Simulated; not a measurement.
# O2Ni2, PBE: a self-consistent calculation at fixed positions

Program: an electronic-structure code (development build), plane waves with its own PAW datasets. The cell is strained, with displaced atoms. It was generated, and needn't be a real material.

## Input

Lengths are in Å, energies in eV and positions fractional. Keys for the starting density, mixing and convergence are left out.

```yaml
crystal:
  lattice:
    - [-2.098899, -0.021438, 2.17596]
    - [2.021859, 0.009831, 2.09892]
    - [0.031269, 4.159698, -0.011606]
  atoms:
    - { symbol: O, position: [0.064832, 0.961952, 0.50569] }
    - { symbol: O, position: [0.498158, 0.488252, 0.010339] }
    - { symbol: Ni, position: [0.003429, 0.965349, 0.012574] }
    - { symbol: Ni, position: [0.474687, 0.489331, 0.531977] }
kpoints:
  mp_grid: { grid: [6, 6, 4], shift: [0.5, 0.0, 0.0] }
magnetization:
  spin_polarized: false
scf:
  occupations: { method: fermi_dirac }
  lower_state_search: "off"
hamiltonian:
  pseudopotentials: { kind: paw }
  xc: pbe
basis:
  ecutwfc: 420
```

## Result

- Free energy: -12810.8929 eV per cell, -3202.7232 eV per atom (its zero depends on the PAW datasets)
- Energy extrapolated to zero smearing: -12810.8216 eV per cell
- Valence electrons: 48
- k-points at the start of the run: 72
- Spin: not polarised

Electrons near each atom are the smooth valence density's integral over a sphere (radii in Å: O 0.95, Ni 1.38). The spheres may overlap, only waves up to 11 Å⁻¹ are summed, and the values aren't ionic charges.

| Atom | Electrons |
|---|---|
| O 1 | 5.66 |
| O 2 | 5.63 |
| Ni 3 | 17.76 |
| Ni 4 | 18.03 |

Long-wave Fourier components of the smooth valence density, as its integral over the cell times exp(-iG·r), in electrons:

| h k l | d, Å | Re | Im |
|---|---|---|---|
| 0 0 1 | 4.159 | 0.27 | 1.69 |
| 1 0 0 | 3.021 | -0.18 | -4.26 |
| 0 1 0 | 2.912 | -0.40 | 2.71 |
| 1 0 -1 | 2.461 | 16.3 | 6.10 |
| 1 0 1 | 2.428 | 17.0 | 0.09 |
| 0 1 1 | 2.394 | 16.4 | -0.73 |
| 0 1 -1 | 2.378 | 15.8 | 5.15 |
| 1 1 0 | 2.136 | 28.0 | 4.38 |
| 0 0 2 | 2.080 | 26.9 | -6.59 |
| 1 -1 0 | 2.059 | 26.8 | -3.60 |
| 1 1 -1 | 1.904 | 0.53 | -0.66 |
| 1 1 1 | 1.896 | 0.00 | 1.54 |
| 1 -1 -1 | 1.857 | 0.77 | -2.92 |
| 1 -1 1 | 1.835 | 0.10 | -0.70 |

This state isn't known to be the ground state.
